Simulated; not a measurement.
# YbSi2Cr2, PBE +U: a self-consistent calculation at fixed positions

Program: an electronic-structure code (development build), plane waves with its own PAW datasets. The cell is a known structure type with other elements put in, at an estimated volume. It was generated, and needn't be a real material.

## Input

Lengths are in Å, energies in eV and positions fractional. Keys for the starting density, mixing and convergence are left out.

```yaml
crystal:
  lattice:
    - [0.0, 4.14231359, 0.0]
    - [4.14231359, 0.0, 0.0]
    - [2.07115629, 2.07115629, -4.71597948]
  atoms:
    - { symbol: Yb, position: [0.0, 0.0, 0.0] }
    - { symbol: Si, position: [0.378, 0.378, 0.244] }
    - { symbol: Si, position: [0.622, 0.622, 0.756] }
    - { symbol: Cr, position: [0.75, 0.25, 0.5] }
    - { symbol: Cr, position: [0.25, 0.75, 0.5] }
kpoints:
  mp_grid: { grid: [5, 5, 4], shift: [0.0, 0.0, 0.5] }
magnetization:
  spin_polarized: true
scf:
  occupations: { method: fermi_dirac }
hamiltonian:
  pseudopotentials: { kind: paw }
  xc: pbe
  hubbard:
    projectors: all-electron-ortho-atomic
    sites:
      - { species: Cr, l: d, u_eff: 4.75 }
      - { species: Yb, l: f, u_eff: 6.1 }
basis:
  ecutwfc: 420
```

## Result

- Free energy: -21816.6743 eV per cell, -4363.3349 eV per atom (its zero depends on the PAW datasets)
- Energy extrapolated to zero smearing: -21816.6316 eV per cell
- Valence electrons: 60
- k-points at the start of the run: 50 (the crystal's symmetry wasn't imposed)
- Spin: collinear
- Total spin moment of the cell: about 0.0 μB

Electrons near each atom are the smooth valence density's integral over a sphere (radii in Å: Yb 1.40, Si 1.40, Cr 1.40). The spheres may overlap, only waves up to 11 Å⁻¹ are summed, and the values aren't ionic charges. The spin moments are the program's own, from other spheres that don't overlap.

| Atom | Electrons | Spin moment, μB |
|---|---|---|
| Yb 1 | 22.21 | 0.00 |
| Si 2 | 3.84 | 0.00 |
| Si 3 | 3.84 | 0.00 |
| Cr 4 | 13.61 | -3.50 |
| Cr 5 | 13.61 | 3.50 |

Long-wave Fourier components of the smooth valence density, as its integral over the cell times exp(-iG·r), in electrons:

| h k l | d, Å | Re | Im |
|---|---|---|---|
| 0 0 1 | 4.716 | -3.05 | 0.00 |
| 0 1 0 | 3.793 | 15.9 | 0.00 |
| 1 0 0 | 3.793 | 15.9 | 0.00 |
| 0 1 1 | 3.793 | 15.9 | 0.00 |
| 1 0 1 | 3.793 | 15.9 | 0.00 |
| 1 -1 0 | 2.929 | -0.19 | 0.00 |
| 1 1 1 | 2.929 | -0.19 | 0.00 |
| 0 1 -1 | 2.504 | 15.4 | 0.00 |
| 1 0 -1 | 2.504 | 15.4 | 0.00 |
| 0 1 2 | 2.504 | 15.4 | 0.00 |
| 1 0 2 | 2.504 | 15.4 | 0.00 |
| 1 1 0 | 2.488 | 31.0 | 0.00 |
| 1 -1 1 | 2.488 | 31.0 | 0.00 |
| 1 -1 -1 | 2.488 | 31.0 | 0.00 |

This state isn't known to be the ground state.
